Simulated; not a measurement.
# PaNa3F8, r2SCAN: a self-consistent calculation at fixed positions

Program: an electronic-structure code (development build), plane waves with its own PAW datasets. The cell matches entry 1527191 of the Crystallography Open Database, at 1.032 times its volume per atom.

## Input

Lengths are in Å, energies in eV and positions fractional. Keys for the starting density, mixing and convergence are left out.

```yaml
crystal:
  lattice:
    - [0.0, 5.550656, 0.0]
    - [5.550656, 0.0, 0.0]
    - [2.775328, 2.775328, -5.542572]
  atoms:
    - { symbol: Pa, position: [0.0, 0.0, 0.0] }
    - { symbol: Na, position: [0.75, 0.25, 0.5] }
    - { symbol: Na, position: [0.25, 0.75, 0.5] }
    - { symbol: F, position: [0.3489, 0.3489, 0.7748] }
    - { symbol: F, position: [0.3489, 0.8763, 0.7748] }
    - { symbol: F, position: [0.8763, 0.8763, 0.7748] }
    - { symbol: F, position: [0.8763, 0.3489, 0.7748] }
    - { symbol: F, position: [0.6511, 0.1237, 0.2252] }
    - { symbol: F, position: [0.6511, 0.6511, 0.2252] }
    - { symbol: F, position: [0.1237, 0.6511, 0.2252] }
    - { symbol: F, position: [0.1237, 0.1237, 0.2252] }
    - { symbol: Na, position: [0.5, 0.5, 0.0] }
kpoints:
  mp_grid: { grid: [4, 4, 3], shift: [0.5, 0.5, 0.0] }
magnetization:
  spin_polarized: false
scf:
  occupations: { method: fermi_dirac }
  lower_state_search: "off"
hamiltonian:
  pseudopotentials: { kind: paw }
  xc: r2scan
basis:
  ecutwfc: 500
```

## Result

- Free energy: -24621.3642 eV per cell, -2051.7804 eV per atom (its zero depends on the PAW datasets)
- Energy extrapolated to zero smearing: -24621.3642 eV per cell
- Valence electrons: 96
- k-points at the start of the run: 16
- Spin: not polarised

Electrons near each atom are the smooth valence density's integral over a sphere (radii in Å: Pa 1.40, Na 1.40, F 0.96). The spheres may overlap, only waves up to 11 Å⁻¹ are summed, and the values aren't ionic charges.

| Atom | Electrons |
|---|---|
| Pa 1 | 9.62 |
| Na 2 | 8.23 |
| Na 3 | 8.23 |
| F 4 | 6.74 |
| F 5 | 6.74 |
| F 6 | 6.74 |
| F 7 | 6.74 |
| F 8 | 6.74 |
| F 9 | 6.74 |
| F 10 | 6.74 |
| F 11 | 6.74 |
| Na 12 | 8.30 |

Long-wave Fourier components of the smooth valence density, as its integral over the cell times exp(-iG·r), in electrons:

| h k l | d, Å | Re | Im |
|---|---|---|---|
| 0 0 1 | 5.543 | 9.27 | 0.00 |
| 0 1 0 | 4.963 | 3.89 | 0.00 |
| 0 1 1 | 4.963 | 3.89 | 0.00 |
| 1 0 0 | 4.963 | 3.89 | 0.00 |
| 1 0 1 | 4.963 | 3.89 | 0.00 |
| 1 1 1 | 3.925 | -0.33 | 0.00 |
| 1 -1 0 | 3.925 | -0.33 | 0.00 |
| 1 1 0 | 3.203 | 25.7 | 0.00 |
| 1 1 2 | 3.203 | 25.7 | 0.00 |
| 1 -1 1 | 3.203 | 25.7 | 0.00 |
| 1 -1 -1 | 3.203 | 25.7 | 0.00 |
| 0 1 2 | 3.076 | -4.01 | 0.00 |
| 0 1 -1 | 3.076 | -4.01 | 0.00 |
| 1 0 2 | 3.076 | -4.01 | 0.00 |

This state isn't known to be the ground state.
